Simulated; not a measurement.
# In3Rh3Sm3, r2SCAN: a self-consistent calculation at fixed positions

Program: an electronic-structure code (development build), plane waves with its own PAW datasets. The cell is a crystal's, with a point defect. It was generated, and needn't be a real material.

## Input

Lengths are in Å, energies in eV and positions fractional. Keys for the starting density, mixing and convergence are left out.

```yaml
crystal:
  lattice:
    - [3.791694, 6.747034, -0.05555]
    - [-3.768123, 6.733425, -0.051083]
    - [-0.002365, -0.03259, 3.971821]
  atoms:
    - { symbol: In, position: [0.767556, 0.210684, 0.946683] }
    - { symbol: Rh, position: [0.24385, 0.009804, 0.999746] }
    - { symbol: In, position: [0.006144, 0.730474, 0.010676] }
    - { symbol: Rh, position: [0.01132, 0.977974, 0.469661] }
    - { symbol: In, position: [0.333551, 0.311539, 0.971039] }
    - { symbol: Rh, position: [0.65153, 0.6519, 0.025712] }
    - { symbol: Sm, position: [0.406818, 0.626505, 0.476332] }
    - { symbol: Sm, position: [0.58857, 0.975429, 0.47375] }
    - { symbol: Sm, position: [0.997104, 0.41026, 0.430238] }
kpoints:
  mp_grid: { grid: [3, 3, 5], shift: [0.5, 0.0, 0.5] }
magnetization:
  spin_polarized: false
scf:
  occupations: { method: fermi_dirac }
  lower_state_search: standard
hamiltonian:
  pseudopotentials: { kind: paw }
  xc: r2scan
basis:
  ecutwfc: 500
```

## Result

- Free energy: -60845.4722 eV per cell, -6760.6080 eV per atom (its zero depends on the PAW datasets)
- Energy extrapolated to zero smearing: -60845.1850 eV per cell
- Valence electrons: 138
- k-points at the start of the run: 23
- Spin: not polarised

Electrons near each atom are the smooth valence density's integral over a sphere (radii in Å: In 1.40, Rh 1.40, Sm 1.40). The spheres may overlap, only waves up to 11 Å⁻¹ are summed, and the values aren't ionic charges.

| Atom | Electrons |
|---|---|
| In 1 | 11.55 |
| Rh 2 | 16.15 |
| In 3 | 11.62 |
| Rh 4 | 16.34 |
| In 5 | 11.71 |
| Rh 6 | 16.33 |
| Sm 7 | 13.77 |
| Sm 8 | 13.73 |
| Sm 9 | 13.75 |

Long-wave Fourier components of the smooth valence density, as the integral over the cell of the density times exp(-iG·r), in electrons:

| h k l | d, Å | Re | Im |
|---|---|---|---|
| 1 1 0 | 6.739 | 2.58 | -12.0 |
| 1 0 0 | 6.604 | 4.60 | -3.01 |
| 0 1 0 | 6.584 | 11.2 | 7.98 |
| 0 0 1 | 3.971 | 9.03 | -8.49 |
| 2 1 0 | 3.868 | 8.17 | 4.33 |
| 1 2 0 | 3.856 | 15.4 | 6.88 |
| 1 -1 0 | 3.780 | 10.4 | 0.36 |
| 1 1 -1 | 3.446 | -2.38 | -8.56 |
| 1 0 -1 | 3.417 | -5.66 | 2.79 |
| 0 1 -1 | 3.411 | -9.72 | -5.43 |
| 1 1 1 | 3.398 | -11.6 | -1.01 |
| 0 1 1 | 3.390 | 1.54 | -1.43 |
| 1 0 1 | 3.390 | -5.47 | -4.63 |
| 2 2 0 | 3.370 | 7.62 | 0.29 |

This state isn't known to be the ground state. Spin polarisation was switched off, and a magnetic state may lie much lower.
